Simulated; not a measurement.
# YAs, r2SCAN: a self-consistent calculation at fixed positions

Program: an electronic-structure code (development build), plane waves with its own PAW datasets. The cell is a known structure type with other elements put in, at an estimated volume. It was generated, and needn't be a real material.

## Input

Lengths are in Å, energies in eV and positions fractional. Keys for the starting density, mixing and convergence are left out.

```yaml
crystal:
  lattice:
    - [0.0, 2.96304, 2.96304]
    - [2.96304, 0.0, 2.96304]
    - [2.96304, 2.96304, 0.0]
  atoms:
    - { symbol: "Y", position: [0.0, 0.0, 0.0] }
    - { symbol: As, position: [0.5, 0.5, 0.5] }
kpoints:
  mp_grid: { grid: [5, 5, 5], shift: [0.0, 0.0, 0.0] }
magnetization:
  spin_polarized: false
scf:
  occupations: { method: fermi_dirac }
  lower_state_search: "off"
hamiltonian:
  pseudopotentials: { kind: paw }
  xc: r2scan
basis:
  ecutwfc: 500
```

## Result

- Free energy: -8727.9164 eV per cell, -4363.9582 eV per atom (its zero depends on the PAW datasets)
- Energy extrapolated to zero smearing: -8727.9123 eV per cell
- Valence electrons: 26
- k-points at the start of the run: 10
- Spin: not polarised

Electrons near each atom are the smooth valence density's integral over a sphere (radii in Å: Y 1.40, As 1.40). The spheres may overlap, only waves up to 11 Å⁻¹ are summed, and the values aren't ionic charges.

| Atom | Electrons |
|---|---|
| Y 1 | 8.73 |
| As 2 | 14.27 |

Long-wave Fourier components of the smooth valence density, as its integral over the cell times exp(-iG·r), in electrons:

| h k l | d, Å | Re | Im |
|---|---|---|---|
| 0 0 1 | 3.421 | -5.06 | 0.00 |
| 0 1 0 | 3.421 | -5.06 | 0.00 |
| 1 0 0 | 3.421 | -5.06 | 0.00 |
| 1 1 1 | 3.421 | -5.06 | 0.00 |
| 0 1 1 | 2.963 | 15.2 | 0.00 |
| 1 0 1 | 2.963 | 15.2 | 0.00 |
| 1 1 0 | 2.963 | 15.2 | 0.00 |
| 0 1 -1 | 2.095 | 10.5 | 0.00 |
| 1 0 -1 | 2.095 | 10.5 | 0.00 |
| 1 1 2 | 2.095 | 10.5 | 0.00 |
| 1 2 1 | 2.095 | 10.5 | 0.00 |
| 1 -1 0 | 2.095 | 10.5 | 0.00 |
| 2 1 1 | 2.095 | 10.5 | 0.00 |
| 1 1 -1 | 1.787 | -4.01 | 0.00 |

This state isn't known to be the ground state.
